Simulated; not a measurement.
# Lu2Zn2, PBE: a self-consistent calculation at fixed positions

Program: an electronic-structure code (development build), plane waves with its own PAW datasets. The cell is strained, with displaced atoms. It was generated, and needn't be a real material.

## Input

Lengths are in Å, energies in eV and positions fractional. Keys for the starting density, mixing and convergence are left out.

```yaml
crystal:
  lattice:
    - [3.573899, -0.032603, -3.536109]
    - [-0.027937, 3.595932, 0.004665]
    - [3.615614, -0.023272, 3.577825]
  atoms:
    - { symbol: Lu, position: [0.97225, 0.031758, 0.014573] }
    - { symbol: Lu, position: [0.559484, 0.89873, 0.487689] }
    - { symbol: Zn, position: [0.939399, 0.493768, 0.455154] }
    - { symbol: Zn, position: [0.530051, 0.444386, 0.008519] }
kpoints:
  mp_grid: { grid: [4, 5, 4], shift: [0.0, 0.5, 0.5] }
magnetization:
  spin_polarized: false
scf:
  occupations: { method: fermi_dirac, width: 0.0263 }
  lower_state_search: "off"
hamiltonian:
  pseudopotentials: { kind: paw }
  xc: pbe
basis:
  ecutwfc: 420
```

## Result

- Free energy: -36102.9345 eV per cell, -9025.7336 eV per atom (its zero depends on the PAW datasets)
- Energy extrapolated to zero smearing: -36102.9307 eV per cell
- Valence electrons: 74
- k-points at the start of the run: 40
- Spin: not polarised

Electrons near each atom are the smooth valence density's integral over a sphere (radii in Å: Lu 1.40, Zn 1.40). The spheres may overlap, only waves up to 11 Å⁻¹ are summed, and the values aren't ionic charges.

| Atom | Electrons |
|---|---|
| Lu 1 | 22.84 |
| Lu 2 | 22.93 |
| Zn 3 | 11.42 |
| Zn 4 | 11.27 |

Long-wave Fourier components of the smooth valence density, as its integral over the cell times exp(-iG·r), in electrons:

| h k l | d, Å | Re | Im |
|---|---|---|---|
| 0 0 1 | 5.086 | 0.36 | -7.11 |
| 1 0 0 | 5.027 | 0.59 | 17.4 |
| 0 1 0 | 3.596 | 15.6 | 3.93 |
| 1 0 1 | 3.594 | 20.4 | -7.46 |
| 1 0 -1 | 3.557 | 16.6 | -2.92 |
| 0 1 -1 | 2.949 | 2.89 | -16.1 |
| 1 -1 0 | 2.942 | 6.09 | 13.4 |
| 0 1 1 | 2.924 | 3.34 | -15.7 |
| 1 1 0 | 2.907 | 1.18 | -6.79 |
| 1 -1 1 | 2.562 | 36.5 | -7.90 |
| 0 0 2 | 2.543 | 44.3 | 2.81 |
| 1 -1 -1 | 2.532 | 35.0 | -9.73 |
| 1 1 -1 | 2.525 | 45.1 | 6.48 |
| 1 1 1 | 2.522 | 42.9 | 9.00 |

This state isn't known to be the ground state.
